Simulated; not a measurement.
# Ni4Sc2, r2SCAN: a self-consistent calculation at fixed positions

Program: an electronic-structure code (development build), plane waves with its own PAW datasets. The cell is a known structure type with other elements put in, at an estimated volume. It was generated, and needn't be a real material.

## Input

Lengths are in Å, energies in eV and positions fractional. Keys for the starting density, mixing and convergence are left out.

```yaml
crystal:
  lattice:
    - [0.0, 3.499288, 3.499288]
    - [3.499288, 0.0, 3.499288]
    - [3.499288, 3.499288, 0.0]
  atoms:
    - { symbol: Ni, position: [0.625, 0.625, 0.625] }
    - { symbol: Ni, position: [0.125, 0.625, 0.625] }
    - { symbol: Ni, position: [0.625, 0.625, 0.125] }
    - { symbol: Ni, position: [0.625, 0.125, 0.625] }
    - { symbol: Sc, position: [0.0, 0.0, 0.0] }
    - { symbol: Sc, position: [0.25, 0.25, 0.25] }
kpoints:
  mp_grid: { grid: [5, 5, 5], shift: [0.0, 0.0, 0.0] }
magnetization:
  spin_polarized: false
scf:
  occupations: { method: fermi_dirac }
  lower_state_search: "off"
hamiltonian:
  pseudopotentials: { kind: paw }
  xc: r2scan
basis:
  ecutwfc: 500
```

## Result

- Free energy: -27665.2442 eV per cell, -4610.8740 eV per atom (its zero depends on the PAW datasets)
- Energy extrapolated to zero smearing: -27665.1685 eV per cell
- Valence electrons: 94
- k-points at the start of the run: 10
- Spin: not polarised

Electrons near each atom are the smooth valence density's integral over a sphere (radii in Å: Ni 1.38, Sc 1.40). The spheres may overlap, only waves up to 11 Å⁻¹ are summed, and the values aren't ionic charges.

| Atom | Electrons |
|---|---|
| Ni 1 | 17.88 |
| Ni 2 | 17.88 |
| Ni 3 | 17.88 |
| Ni 4 | 17.88 |
| Sc 5 | 9.42 |
| Sc 6 | 9.42 |

Long-wave Fourier components of the smooth valence density, as its integral over the cell times exp(-iG·r), in electrons:

| h k l | d, Å | Re | Im |
|---|---|---|---|
| 0 0 1 | 4.041 | -13.9 | 13.9 |
| 0 1 0 | 4.041 | -13.9 | 13.9 |
| 1 0 0 | 4.041 | -13.9 | 13.9 |
| 1 1 1 | 4.041 | -13.9 | -13.9 |
| 0 1 -1 | 2.474 | 10.4 | 0.00 |
| 1 0 -1 | 2.474 | 10.4 | 0.00 |
| 1 1 2 | 2.474 | 10.4 | 0.00 |
| 1 2 1 | 2.474 | 10.4 | 0.00 |
| 1 -1 0 | 2.474 | 10.4 | 0.00 |
| 2 1 1 | 2.474 | 10.4 | 0.00 |
| 0 1 2 | 2.110 | 19.8 | 19.8 |
| 0 2 1 | 2.110 | 19.8 | 19.8 |
| 1 0 2 | 2.110 | 19.8 | 19.8 |
| 1 1 -1 | 2.110 | 19.8 | -19.8 |

This state isn't known to be the ground state.
